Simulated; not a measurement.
# Fe2N4C2, PBE +U: a self-consistent calculation at fixed positions

Program: an electronic-structure code (development build), plane waves with its own PAW datasets. The cell is strained, with displaced atoms. It was generated, and needn't be a real material.

## Input

Lengths are in Å, energies in eV and positions fractional. Keys for the starting density, mixing and convergence are left out.

```yaml
crystal:
  lattice:
    - [1.700869, 2.866245, 0.040706]
    - [-1.561143, 2.785575, 0.144764]
    - [-0.299255, 0.307948, 9.644474]
  atoms:
    - { symbol: Fe, position: [0.002462, 0.995161, 0.497832] }
    - { symbol: Fe, position: [0.002636, 0.007471, 0.999645] }
    - { symbol: "N", position: [0.664831, 0.662385, 0.379833] }
    - { symbol: "N", position: [0.334304, 0.334617, 0.879655] }
    - { symbol: "N", position: [0.670328, 0.663319, 0.118338] }
    - { symbol: "N", position: [0.336369, 0.327841, 0.619684] }
    - { symbol: C, position: [0.664564, 0.668916, 0.247578] }
    - { symbol: C, position: [0.326442, 0.3333, 0.750484] }
kpoints:
  mp_grid: { grid: [6, 6, 2], shift: [0.5, 0.0, 0.0] }
magnetization:
  spin_polarized: true
scf:
  occupations: { method: fermi_dirac }
hamiltonian:
  pseudopotentials: { kind: paw }
  xc: pbe
  hubbard:
    projectors: all-electron-ortho-atomic
    sites: [{ species: Fe, l: d, u_eff: 3.82 }]
    double_counting: amf
basis:
  ecutwfc: 420
```

## Result

- Free energy: -11001.0983 eV per cell, -1375.1373 eV per atom (its zero depends on the PAW datasets)
- Energy extrapolated to zero smearing: -11001.0983 eV per cell
- Valence electrons: 60
- k-points at the start of the run: 36
- Spin: collinear, with every site's spin moment under 0.01 μB

Electrons near each atom are the smooth valence density's integral over a sphere (radii in Å: Fe 1.40, N 1.02, C 1.06). The spheres may overlap, only waves up to 11 Å⁻¹ are summed, and the values aren't ionic charges.

| Atom | Electrons |
|---|---|
| Fe 1 | 15.36 |
| Fe 2 | 15.33 |
| N 3 | 5.27 |
| N 4 | 5.32 |
| N 5 | 5.31 |
| N 6 | 5.28 |
| C 7 | 4.99 |
| C 8 | 5.03 |

Long-wave Fourier components of the smooth valence density, as the integral over the cell of the density times exp(-iG·r), in electrons:

| h k l | d, Å | Re | Im |
|---|---|---|---|
| 0 0 1 | 9.614 | 0.09 | -0.14 |
| 0 0 2 | 4.807 | 22.5 | 0.37 |
| 0 0 3 | 3.205 | -0.04 | -0.47 |
| 1 0 0 | 2.884 | 13.5 | -0.36 |
| 1 1 0 | 2.819 | 13.4 | -0.63 |
| 1 0 -1 | 2.781 | -10.9 | 0.18 |
| 0 1 0 | 2.756 | 13.2 | -0.29 |
| 1 1 1 | 2.755 | -10.9 | -1.10 |
| 1 0 1 | 2.745 | 10.9 | -0.05 |
| 0 1 1 | 2.713 | 10.6 | -0.74 |
| 1 1 -1 | 2.657 | 10.3 | -0.53 |
| 0 1 -1 | 2.590 | -10.2 | -0.69 |
| 1 1 2 | 2.506 | 21.6 | 0.00 |
| 1 0 -2 | 2.499 | 21.3 | -0.52 |

This state isn't known to be the ground state.
